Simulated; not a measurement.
# Pb2Sb2O4Cl2, r2SCAN: a self-consistent calculation at fixed positions

Program: an electronic-structure code (development build), plane waves with its own PAW datasets. The cell is strained, with displaced atoms. It was generated, and needn't be a real material.

## Input

Lengths are in Å, energies in eV and positions fractional. Keys for the starting density, mixing and convergence are left out.

```yaml
crystal:
  lattice:
    - [5.323488, -0.024887, -0.107095]
    - [2.688938, -6.061191, 0.022716]
    - [0.104132, 0.067861, -5.378705]
  atoms:
    - { symbol: Pb, position: [0.379554, 0.239975, 0.770941] }
    - { symbol: Pb, position: [0.611619, 0.760596, 0.250896] }
    - { symbol: Sb, position: [0.078464, 0.830504, 0.750414] }
    - { symbol: Sb, position: [0.906091, 0.158124, 0.246128] }
    - { symbol: O, position: [0.233458, 0.991808, 0.005092] }
    - { symbol: O, position: [0.757625, 0.000674, 0.527801] }
    - { symbol: O, position: [0.775853, 0.017734, 0.002008] }
    - { symbol: O, position: [0.187275, 0.01015, 0.478914] }
    - { symbol: Cl, position: [0.738194, 0.510291, 0.745253] }
    - { symbol: Cl, position: [0.246062, 0.499438, 0.248147] }
kpoints:
  mp_grid: { grid: [4, 3, 4], shift: [0.0, 0.0, 0.5] }
magnetization:
  spin_polarized: false
scf:
  occupations: { method: fermi_dirac, width: 0.0239 }
  lower_state_search: "off"
hamiltonian:
  pseudopotentials: { kind: paw }
  xc: r2scan
basis:
  ecutwfc: 500
```

## Result

- Free energy: -41284.2712 eV per cell, -4128.4271 eV per atom (its zero depends on the PAW datasets)
- Energy extrapolated to zero smearing: -41284.2712 eV per cell
- Valence electrons: 96
- k-points at the start of the run: 24
- Spin: not polarised

Electrons near each atom are the smooth valence density's integral over a sphere (radii in Å: Pb 1.40, Sb 1.40, O 0.95, Cl 1.28). The spheres may overlap, only waves up to 11 Å⁻¹ are summed, and the values aren't ionic charges.

| Atom | Electrons |
|---|---|
| Pb 1 | 11.87 |
| Pb 2 | 11.84 |
| Sb 3 | 13.28 |
| Sb 4 | 13.64 |
| O 5 | 5.78 |
| O 6 | 5.77 |
| O 7 | 5.87 |
| O 8 | 5.82 |
| Cl 9 | 6.24 |
| Cl 10 | 6.24 |

Long-wave Fourier components of the smooth valence density, as its integral over the cell times exp(-iG·r), in electrons:

| h k l | d, Å | Re | Im |
|---|---|---|---|
| 0 1 0 | 6.047 | 24.9 | 0.07 |
| 0 0 1 | 5.374 | 1.70 | -0.13 |
| 1 1 0 | 4.888 | 9.79 | 1.45 |
| 1 0 0 | 4.852 | 7.80 | 0.89 |
| 0 1 -1 | 4.069 | 0.23 | -0.75 |
| 0 1 1 | 3.967 | 0.45 | -2.11 |
| 1 0 1 | 3.688 | 10.5 | -1.09 |
| 1 1 1 | 3.664 | -15.0 | -0.57 |
| 1 1 -1 | 3.570 | 14.2 | 1.67 |
| 1 0 -1 | 3.521 | -13.0 | -1.46 |
| 1 2 0 | 3.229 | 15.8 | 0.21 |
| 1 -1 0 | 3.198 | 12.7 | 0.83 |
| 0 2 0 | 3.023 | 1.82 | -2.11 |
| 1 -1 1 | 2.803 | 31.3 | 0.02 |

This state isn't known to be the ground state.
